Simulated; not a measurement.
# Tl3AsS3, PBE0: a self-consistent calculation at fixed positions

Program: an electronic-structure code (development build), plane waves with its own PAW datasets. The cell is strained, with displaced atoms. It was generated, and needn't be a real material.

## Input

Lengths are in Å, energies in eV and positions fractional. Keys for the starting density, mixing and convergence are left out.

```yaml
crystal:
  lattice:
    - [6.184502, 0.001837, -0.002893]
    - [-1.689418, 5.938515, 0.004748]
    - [-1.694429, -2.232155, 5.503982]
  atoms:
    - { symbol: Tl, position: [0.994401, 0.999495, 0.618845] }
    - { symbol: Tl, position: [0.606574, 0.971354, 0.971215] }
    - { symbol: Tl, position: [0.012807, 0.617912, 0.021061] }
    - { symbol: As, position: [0.448649, 0.426072, 0.435792] }
    - { symbol: S, position: [0.423658, 0.414366, 0.057512] }
    - { symbol: S, position: [0.054852, 0.431946, 0.428273] }
    - { symbol: S, position: [0.444273, 0.080178, 0.422954] }
kpoints:
  mp_grid: { grid: [2, 2, 2], shift: [0, 0, 0] }
magnetization:
  spin_polarized: false
scf:
  occupations: { method: cold, width: 0.1012 }
hamiltonian:
  pseudopotentials: { kind: paw }
  xc: pbe0
basis:
  ecutwfc: 420
```

## Result

The hybrid ran on the mesh above. Its free energy and density were then corrected to a 3×3×3 mesh, by adding the change that a PBE run showed between the two meshes.

- Free energy: -41901.3413 eV per cell, -5985.9059 eV per atom (its zero depends on the PAW datasets)
- Valence electrons: 72
- k-points at the start of the run: 8
- Spin: not polarised

Electrons near each atom are the smooth valence density's integral over a sphere (radii in Å: Tl 1.40, As 1.40, S 1.32). The spheres may overlap, only waves up to 11 Å⁻¹ are summed, and the values aren't ionic charges.

| Atom | Electrons |
|---|---|
| Tl 1 | 11.13 |
| Tl 2 | 11.12 |
| Tl 3 | 11.14 |
| As 4 | 14.18 |
| S 5 | 5.28 |
| S 6 | 5.19 |
| S 7 | 5.41 |

Long-wave Fourier components of the smooth valence density, as its integral over the cell times exp(-iG·r), in electrons:

| h k l | d, Å | Re | Im |
|---|---|---|---|
| 1 0 0 | 5.510 | -3.86 | -3.53 |
| 0 1 0 | 5.505 | -2.96 | -3.56 |
| 0 0 1 | 5.505 | -3.07 | -3.46 |
| 1 0 -1 | 4.934 | 7.12 | -0.77 |
| 1 -1 0 | 4.931 | 6.25 | -0.61 |
| 0 1 -1 | 4.925 | 6.30 | -0.20 |
| 1 -1 -1 | 3.675 | -17.7 | 0.08 |
| 1 1 -1 | 3.673 | -22.3 | 0.55 |
| 1 -1 1 | 3.670 | -23.3 | 4.40 |
| 1 1 0 | 3.320 | -1.44 | 19.7 |
| 0 1 1 | 3.319 | -0.85 | 23.5 |
| 1 0 1 | 3.318 | -1.28 | 15.5 |
| 2 0 -1 | 2.949 | -10.0 | -9.98 |
| 2 -1 0 | 2.947 | -10.8 | -8.08 |

This state isn't known to be the ground state.
